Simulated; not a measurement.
# GdSi2Rh3, a composed functional: a self-consistent calculation at fixed positions

Program: an electronic-structure code (development build), plane waves with its own PAW datasets. The cell is a known structure type with other elements put in, at an estimated volume. It was generated, and needn't be a real material.

## Input

Lengths are in Å, energies in eV and positions fractional. Keys for the starting density, mixing and convergence are left out.

```yaml
crystal:
  lattice:
    - [5.879892, 0.0, 0.0]
    - [-2.939946, 5.092139, 0.0]
    - [0.0, 0.0, 3.236991]
  atoms:
    - { symbol: Gd, position: [0.0, 0.0, 0.0] }
    - { symbol: Si, position: [0.3333, 0.6667, 0.0] }
    - { symbol: Si, position: [0.6666, 0.3333, 0.0] }
    - { symbol: Rh, position: [0.5, 0.0, 0.5] }
    - { symbol: Rh, position: [0.5, 0.5, 0.5] }
    - { symbol: Rh, position: [0.0, 0.5, 0.5] }
kpoints:
  mp_grid: { grid: [2, 2, 4], shift: [0, 0, 0] }
magnetization:
  spin_polarized: false
scf:
  occupations: { method: fermi_dirac }
hamiltonian:
  pseudopotentials: { kind: paw }
  xc:
    exchange: pbe
    correlation: pbe
    exx: { coeff: 0.281, omega: 0.269 }
basis:
  ecutwfc: 420
```

## Result

The hybrid ran on the mesh above. Its free energy and density were then corrected to a 4×4×6 mesh, by adding the change that a PBE run showed between the two meshes.

- Free energy: -29819.4064 eV per cell, -4969.9011 eV per atom (its zero depends on the PAW datasets)
- Valence electrons: 77
- Spin: not polarised

Electrons near each atom are the smooth valence density's integral over a sphere (radii in Å: Gd 1.40, Si 1.40, Rh 1.40). The spheres may overlap, only waves up to 11 Å⁻¹ are summed, and the values aren't ionic charges.

| Atom | Electrons |
|---|---|
| Gd 1 | 15.87 |
| Si 2 | 4.17 |
| Si 3 | 4.17 |
| Rh 4 | 16.68 |
| Rh 5 | 16.68 |
| Rh 6 | 16.68 |

Long-wave Fourier components of the smooth valence density, as its integral over the cell times exp(-iG·r), in electrons:

| h k l | d, Å | Re | Im |
|---|---|---|---|
| 0 1 0 | 5.092 | -2.47 | 0.00 |
| 1 0 0 | 5.092 | -2.47 | 0.00 |
| 1 -1 0 | 5.092 | -2.47 | 0.00 |
| 0 0 1 | 3.237 | -20.3 | 0.00 |
| 1 1 0 | 2.940 | 1.69 | 0.00 |
| 1 -2 0 | 2.940 | 1.69 | 0.00 |
| 2 -1 0 | 2.940 | 1.69 | 0.00 |
| 0 1 1 | 2.732 | 18.9 | 0.00 |
| 0 1 -1 | 2.732 | 18.9 | 0.00 |
| 1 0 1 | 2.732 | 18.9 | 0.00 |
| 1 0 -1 | 2.732 | 18.9 | 0.00 |
| 1 -1 1 | 2.732 | 18.9 | 0.00 |
| 1 -1 -1 | 2.732 | 18.9 | 0.00 |
| 0 2 0 | 2.546 | 36.0 | 0.00 |

This state isn't known to be the ground state.
